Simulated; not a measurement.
# Cs2AuCl6Na, PBE: a self-consistent calculation at fixed positions

Program: an electronic-structure code (development build), plane waves with its own PAW datasets. The cell is a known structure type with other elements put in, then strained and with its atoms displaced. It was generated, and needn't be a real material.

## Input

Lengths are in Å, energies in eV and positions fractional. Keys for the starting density, mixing and convergence are left out.

```yaml
crystal:
  lattice:
    - [0.194155, 5.154868, 5.118848]
    - [5.121492, 0.013372, 5.29963]
    - [5.110538, 5.324696, 0.024326]
  atoms:
    - { symbol: Cs, position: [0.788066, 0.758531, 0.7114] }
    - { symbol: Cs, position: [0.233802, 0.19027, 0.294141] }
    - { symbol: Au, position: [0.971514, 0.956241, 0.007656] }
    - { symbol: Cl, position: [0.78979, 0.766584, 0.228842] }
    - { symbol: Cl, position: [0.257636, 0.199223, 0.780976] }
    - { symbol: Cl, position: [0.231702, 0.801099, 0.746743] }
    - { symbol: Cl, position: [0.787016, 0.189167, 0.247892] }
    - { symbol: Cl, position: [0.77426, 0.213934, 0.790545] }
    - { symbol: Cl, position: [0.18873, 0.823007, 0.246276] }
    - { symbol: Na, position: [0.513331, 0.456224, 0.500385] }
kpoints:
  mp_grid: { grid: [3, 3, 3], shift: [0.5, 0.5, 0.5] }
magnetization:
  spin_polarized: false
scf:
  occupations: { method: fermi_dirac }
  lower_state_search: "off"
hamiltonian:
  pseudopotentials: { kind: paw }
  xc: pbe
basis:
  ecutwfc: 420
```

## Result

- Free energy: -32461.6408 eV per cell, -3246.1641 eV per atom (its zero depends on the PAW datasets)
- Energy extrapolated to zero smearing: -32461.5522 eV per cell
- Valence electrons: 88
- k-points at the start of the run: 14
- Spin: not polarised

Electrons near each atom are the smooth valence density's integral over a sphere (radii in Å: Cs 1.40, Au 1.40, Cl 1.28, Na 1.40). The spheres may overlap, only waves up to 11 Å⁻¹ are summed, and the values aren't ionic charges.

| Atom | Electrons |
|---|---|
| Cs 1 | 6.70 |
| Cs 2 | 6.71 |
| Au 3 | 18.69 |
| Cl 4 | 6.81 |
| Cl 5 | 6.21 |
| Cl 6 | 6.44 |
| Cl 7 | 6.28 |
| Cl 8 | 6.38 |
| Cl 9 | 6.27 |
| Na 10 | 8.25 |

Long-wave Fourier components of the smooth valence density, as its integral over the cell times exp(-iG·r), in electrons:

| h k l | d, Å | Re | Im |
|---|---|---|---|
| 1 1 1 | 6.035 | 10.2 | 4.40 |
| 0 1 0 | 6.008 | 21.5 | 2.53 |
| 0 0 1 | 5.989 | 8.56 | -0.94 |
| 1 0 0 | 5.733 | 16.4 | 3.35 |
| 1 0 1 | 5.229 | 23.3 | -0.07 |
| 1 1 0 | 5.192 | 22.3 | 7.53 |
| 0 1 1 | 5.013 | 22.3 | 1.80 |
| 0 1 -1 | 3.743 | 19.2 | 6.60 |
| 1 1 2 | 3.687 | 19.4 | 7.57 |
| 1 2 1 | 3.683 | 16.7 | 11.1 |
| 2 1 1 | 3.628 | 18.0 | 9.48 |
| 1 -1 0 | 3.554 | 21.4 | -8.74 |
| 1 0 -1 | 3.535 | 18.5 | 5.59 |
| 1 0 2 | 3.186 | 4.00 | 1.53 |

This state isn't known to be the ground state.
